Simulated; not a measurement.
# Co2Nb2Br8, PBE: a self-consistent calculation at fixed positions

Program: an electronic-structure code (development build), plane waves with its own PAW datasets. The cell is a known structure type with other elements put in, then strained and with its atoms displaced. It was generated, and needn't be a real material.

## Input

Lengths are in Å, energies in eV and positions fractional. Keys for the starting density, mixing and convergence are left out.

```yaml
crystal:
  lattice:
    - [0.051417, 5.27515, 0.006995]
    - [8.29712, -2.554401, -0.007447]
    - [2.706309, 0.015424, -8.268361]
  atoms:
    - { symbol: Co, position: [0.156538, 0.384732, 0.196919] }
    - { symbol: Co, position: [0.802911, 0.59478, 0.80089] }
    - { symbol: Nb, position: [0.109831, 0.219124, 0.777426] }
    - { symbol: Nb, position: [0.889066, 0.807226, 0.229942] }
    - { symbol: Br, position: [0.236408, 0.524487, 0.853918] }
    - { symbol: Br, position: [0.77541, 0.507214, 0.13338] }
    - { symbol: Br, position: [0.354519, 0.743092, 0.200838] }
    - { symbol: Br, position: [0.617297, 0.282462, 0.781746] }
    - { symbol: Br, position: [0.075775, 0.118599, 0.114083] }
    - { symbol: Br, position: [0.921542, 0.878801, 0.851607] }
    - { symbol: Br, position: [0.140527, 0.243703, 0.493496] }
    - { symbol: Br, position: [0.911814, 0.743492, 0.492566] }
kpoints:
  mp_grid: { grid: [4, 3, 2], shift: [0.0, 0.0, 0.5] }
magnetization:
  spin_polarized: false
scf:
  occupations: { method: fermi_dirac }
  lower_state_search: "off"
hamiltonian:
  pseudopotentials: { kind: paw }
  xc: pbe
basis:
  ecutwfc: 420
```

## Result

- Free energy: -41623.0754 eV per cell, -3468.5896 eV per atom (its zero depends on the PAW datasets)
- Energy extrapolated to zero smearing: -41622.7813 eV per cell
- Valence electrons: 116
- k-points at the start of the run: 12
- Spin: not polarised

Electrons near each atom are the smooth valence density's integral over a sphere (radii in Å: Co 1.39, Nb 1.40, Br 1.40). The spheres may overlap, only waves up to 11 Å⁻¹ are summed, and the values aren't ionic charges.

| Atom | Electrons |
|---|---|
| Co 1 | 16.17 |
| Co 2 | 16.22 |
| Nb 3 | 11.21 |
| Nb 4 | 11.44 |
| Br 5 | 6.07 |
| Br 6 | 6.08 |
| Br 7 | 6.10 |
| Br 8 | 6.15 |
| Br 9 | 6.20 |
| Br 10 | 6.10 |
| Br 11 | 6.18 |
| Br 12 | 6.35 |

Long-wave Fourier components of the smooth valence density, as its integral over the cell times exp(-iG·r), in electrons:

| h k l | d, Å | Re | Im |
|---|---|---|---|
| 0 0 1 | 8.267 | 20.9 | 0.86 |
| 0 1 0 | 7.907 | -23.9 | -0.74 |
| 0 1 1 | 6.885 | -1.51 | -3.91 |
| 1 0 0 | 5.033 | 39.3 | -0.11 |
| 0 1 -1 | 4.990 | -14.0 | 2.87 |
| 1 -1 0 | 4.974 | 30.0 | -0.77 |
| 1 0 1 | 4.496 | -11.4 | -3.05 |
| 1 -1 -1 | 4.465 | -16.7 | 0.05 |
| 0 1 2 | 4.246 | 7.53 | -0.89 |
| 0 0 2 | 4.133 | -40.7 | 0.20 |
| 1 0 -1 | 4.126 | 19.4 | 4.35 |
| 0 2 1 | 4.098 | 39.6 | 2.41 |
| 1 -1 1 | 4.085 | 19.5 | 3.56 |
| 0 2 0 | 3.954 | -15.1 | 2.41 |

This state isn't known to be the ground state.
